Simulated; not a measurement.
# Cl2Gd2C, a composed functional: a self-consistent calculation at fixed positions

Program: an electronic-structure code (development build), plane waves with its own PAW datasets. The cell is strained, with displaced atoms. It was generated, and needn't be a real material.

## Input

Lengths are in Å, energies in eV and positions fractional. Keys for the starting density, mixing and convergence are left out.

```yaml
crystal:
  lattice:
    - [1.911258, 3.324745, -0.001456]
    - [-1.895021, 3.31537, 0.030396]
    - [-0.080061, 0.041998, 9.642042]
  atoms:
    - { symbol: Cl, position: [0.328672, 0.338215, 0.839554] }
    - { symbol: Cl, position: [0.702202, 0.612303, 0.17577] }
    - { symbol: Gd, position: [0.362022, 0.317075, 0.356316] }
    - { symbol: Gd, position: [0.725512, 0.714879, 0.628848] }
    - { symbol: C, position: [0.002589, 0.983166, 0.482653] }
kpoints:
  mp_grid: { grid: [5, 6, 2], shift: [0.5, 0.0, 0.0] }
magnetization:
  spin_polarized: false
scf:
  occupations: { method: fermi_dirac }
  lower_state_search: "off"
hamiltonian:
  pseudopotentials: { kind: paw }
  xc: { exchange: rpw86, correlation: vwn5 }
basis:
  ecutwfc: 420
```

## Result

- Free energy: -21420.7156 eV per cell, -4284.1431 eV per atom (its zero depends on the PAW datasets)
- Energy extrapolated to zero smearing: -21420.4629 eV per cell
- Valence electrons: 54
- k-points at the start of the run: 32
- Spin: not polarised

Electrons near each atom are the smooth valence density's integral over a sphere (radii in Å: Cl 1.28, Gd 1.40, C 1.06). The spheres may overlap, only waves up to 11 Å⁻¹ are summed, and the values aren't ionic charges.

| Atom | Electrons |
|---|---|
| Cl 1 | 6.21 |
| Cl 2 | 6.28 |
| Gd 3 | 15.89 |
| Gd 4 | 15.87 |
| C 5 | 3.74 |

Long-wave Fourier components of the smooth valence density, as its integral over the cell times exp(-iG·r), in electrons:

| h k l | d, Å | Re | Im |
|---|---|---|---|
| 0 0 1 | 9.641 | -19.3 | -1.75 |
| 0 0 2 | 4.820 | -5.94 | 1.01 |
| 1 1 0 | 3.320 | -16.3 | 6.19 |
| 1 0 0 | 3.309 | -9.36 | 2.85 |
| 0 1 0 | 3.295 | -9.48 | 0.22 |
| 0 0 3 | 3.214 | 8.13 | 2.87 |
| 1 1 1 | 3.147 | 10.4 | -7.71 |
| 1 0 -1 | 3.140 | 9.72 | -5.94 |
| 0 1 1 | 3.136 | -11.1 | 0.30 |
| 1 1 -1 | 3.131 | 0.89 | 0.75 |
| 1 0 1 | 3.120 | -6.81 | 1.10 |
| 0 1 -1 | 3.100 | 10.0 | -4.40 |
| 1 1 2 | 2.745 | -11.8 | 3.97 |
| 0 1 2 | 2.744 | 27.5 | 0.99 |

A later search on this cell and these settings reached a state 28 meV per atom lower, so the state above isn't the ground state.
